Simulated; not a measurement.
# ZnPtC6N6, a composed functional: a self-consistent calculation at fixed positions

Program: an electronic-structure code (development build), plane waves with its own PAW datasets. The cell is strained, with displaced atoms. It was generated, and needn't be a real material.

## Input

Lengths are in Å, energies in eV and positions fractional. Keys for the starting density, mixing and convergence are left out.

```yaml
crystal:
  lattice:
    - [-0.03197819, 5.21946959, 5.17529843]
    - [5.183012, -0.02463326, 5.16795351]
    - [5.16633823, 5.1954509, -0.00795949]
  atoms:
    - { symbol: Zn, position: [0.5041372, 0.50429173, 0.49601413] }
    - { symbol: Pt, position: [0.00188505, 0.00111399, 0.99984931] }
    - { symbol: C, position: [0.1901327, 0.19657795, 0.80322142] }
    - { symbol: C, position: [0.81096221, 0.80883933, 0.19279006] }
    - { symbol: C, position: [0.80856773, 0.19119802, 0.19287003] }
    - { symbol: C, position: [0.19672203, 0.79877209, 0.80620383] }
    - { symbol: C, position: [0.1879469, 0.80618598, 0.19574786] }
    - { symbol: C, position: [0.80689523, 0.19123467, 0.80838448] }
    - { symbol: "N", position: [0.29928498, 0.29022367, 0.7081244] }
    - { symbol: "N", position: [0.70249071, 0.70346865, 0.2842593] }
    - { symbol: "N", position: [0.70663609, 0.29396547, 0.28886227] }
    - { symbol: "N", position: [0.29608647, 0.70203822, 0.70793148] }
    - { symbol: "N", position: [0.29913378, 0.70427417, 0.29680993] }
    - { symbol: "N", position: [0.70055759, 0.29096655, 0.71560294] }
kpoints:
  mp_grid: { grid: [3, 3, 3], shift: [0.0, 0.0, 0.0] }
magnetization:
  spin_polarized: false
scf:
  occupations: { method: tetrahedron }
  lower_state_search: "off"
hamiltonian:
  pseudopotentials: { kind: paw }
  xc: { exchange: r2scan, correlation: pbe }
basis:
  ecutwfc: 500
```

## Result

- Free energy: -19670.7143 eV per cell, -1405.0510 eV per atom (its zero depends on the PAW datasets)
- Valence electrons: 84
- k-points at the start of the run: 14
- Spin: not polarised

Electrons near each atom are the smooth valence density's integral over a sphere (radii in Å: Zn 1.40, Pt 1.40, C 1.06, N 1.02). The spheres may overlap, only waves up to 11 Å⁻¹ are summed, and the values aren't ionic charges.

| Atom | Electrons |
|---|---|
| Zn 1 | 11.42 |
| Pt 2 | 17.88 |
| C 3 | 5.18 |
| C 4 | 4.91 |
| C 5 | 5.26 |
| C 6 | 5.30 |
| C 7 | 4.92 |
| C 8 | 5.20 |
| N 9 | 5.64 |
| N 10 | 5.49 |
| N 11 | 5.70 |
| N 12 | 5.76 |
| N 13 | 5.49 |
| N 14 | 5.67 |

Long-wave Fourier components of the smooth valence density, as its integral over the cell times exp(-iG·r), in electrons:

| h k l | d, Å | Re | Im |
|---|---|---|---|
| 1 0 0 | 6.023 | 4.11 | 0.10 |
| 0 1 0 | 6.012 | 4.32 | 0.08 |
| 0 0 1 | 5.986 | 5.11 | -0.19 |
| 1 1 1 | 5.974 | 4.06 | -0.04 |
| 1 0 1 | 5.220 | 43.6 | 0.25 |
| 0 1 1 | 5.191 | 43.3 | -0.33 |
| 1 1 0 | 5.176 | 43.6 | -0.40 |
| 1 -1 0 | 3.698 | 13.7 | 0.22 |
| 0 1 -1 | 3.675 | 13.3 | -0.71 |
| 2 1 1 | 3.675 | 14.5 | -0.95 |
| 1 0 -1 | 3.670 | 13.4 | 0.31 |
| 1 1 2 | 3.663 | 13.2 | 0.44 |
| 1 2 1 | 3.659 | 13.7 | -1.43 |
| 2 0 1 | 3.152 | 2.63 | -0.43 |

This state isn't known to be the ground state.
